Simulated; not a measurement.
# K2La2O4, r2SCAN: a self-consistent calculation at fixed positions

Program: an electronic-structure code (development build), plane waves with its own PAW datasets. The cell is strained, with displaced atoms. It was generated, and needn't be a real material.

## Input

Lengths are in Å, energies in eV and positions fractional. Keys for the starting density, mixing and convergence are left out.

```yaml
crystal:
  lattice:
    - [5.546455, 3.205069, 0.013113]
    - [-1.86101, 3.226186, 0.008131]
    - [-1.850715, 1.097164, 6.258279]
  atoms:
    - { symbol: K, position: [0.019335, 0.960398, 0.021862] }
    - { symbol: K, position: [0.496253, 0.521859, 0.992163] }
    - { symbol: La, position: [0.256769, 0.245737, 0.489121] }
    - { symbol: La, position: [0.759624, 0.749356, 0.504698] }
    - { symbol: O, position: [0.104277, 0.60456, 0.711055] }
    - { symbol: O, position: [0.603971, 0.161273, 0.690961] }
    - { symbol: O, position: [0.375909, 0.867737, 0.265678] }
    - { symbol: O, position: [0.89859, 0.330175, 0.312816] }
kpoints:
  mp_grid: { grid: [3, 5, 3], shift: [0.5, 0.0, 0.0] }
magnetization:
  spin_polarized: false
scf:
  occupations: { method: gaussian, width: 0.1441 }
  lower_state_search: "off"
hamiltonian:
  pseudopotentials: { kind: paw }
  xc: r2scan
basis:
  ecutwfc: 500
```

## Result

- Free energy: -17900.7639 eV per cell, -2237.5955 eV per atom (its zero depends on the PAW datasets)
- Energy extrapolated to zero smearing: -17900.7639 eV per cell
- Valence electrons: 64
- k-points at the start of the run: 23
- Spin: not polarised

Electrons near each atom are the smooth valence density's integral over a sphere (radii in Å: K 1.40, La 1.40, O 0.95). The spheres may overlap, only waves up to 11 Å⁻¹ are summed, and the values aren't ionic charges.

| Atom | Electrons |
|---|---|
| K 1 | 7.90 |
| K 2 | 7.88 |
| La 3 | 8.24 |
| La 4 | 8.24 |
| O 5 | 5.63 |
| O 6 | 5.66 |
| O 7 | 5.64 |
| O 8 | 5.67 |

Long-wave Fourier components of the smooth valence density, as the integral over the cell of the density times exp(-iG·r), in electrons:

| h k l | d, Å | Re | Im |
|---|---|---|---|
| 1 0 0 | 6.319 | 0.63 | -1.79 |
| 0 0 1 | 6.256 | -7.89 | -1.08 |
| 1 0 -1 | 4.863 | 0.47 | -1.08 |
| 1 0 1 | 4.120 | -2.37 | -3.34 |
| 0 1 1 | 3.574 | 0.63 | 0.74 |
| 0 1 0 | 3.565 | -0.36 | 0.30 |
| 1 -1 -1 | 3.173 | 2.97 | -0.02 |
| 1 1 0 | 3.171 | 1.82 | 0.25 |
| 2 0 0 | 3.159 | 5.71 | 0.01 |
| 0 0 2 | 3.128 | 3.25 | -1.69 |
| 1 1 1 | 3.052 | 0.79 | -2.56 |
| 1 -1 0 | 3.043 | 0.18 | -1.06 |
| 2 0 -1 | 3.027 | -0.19 | -1.99 |
| 1 0 -2 | 3.007 | 0.05 | 0.15 |

This state isn't known to be the ground state.
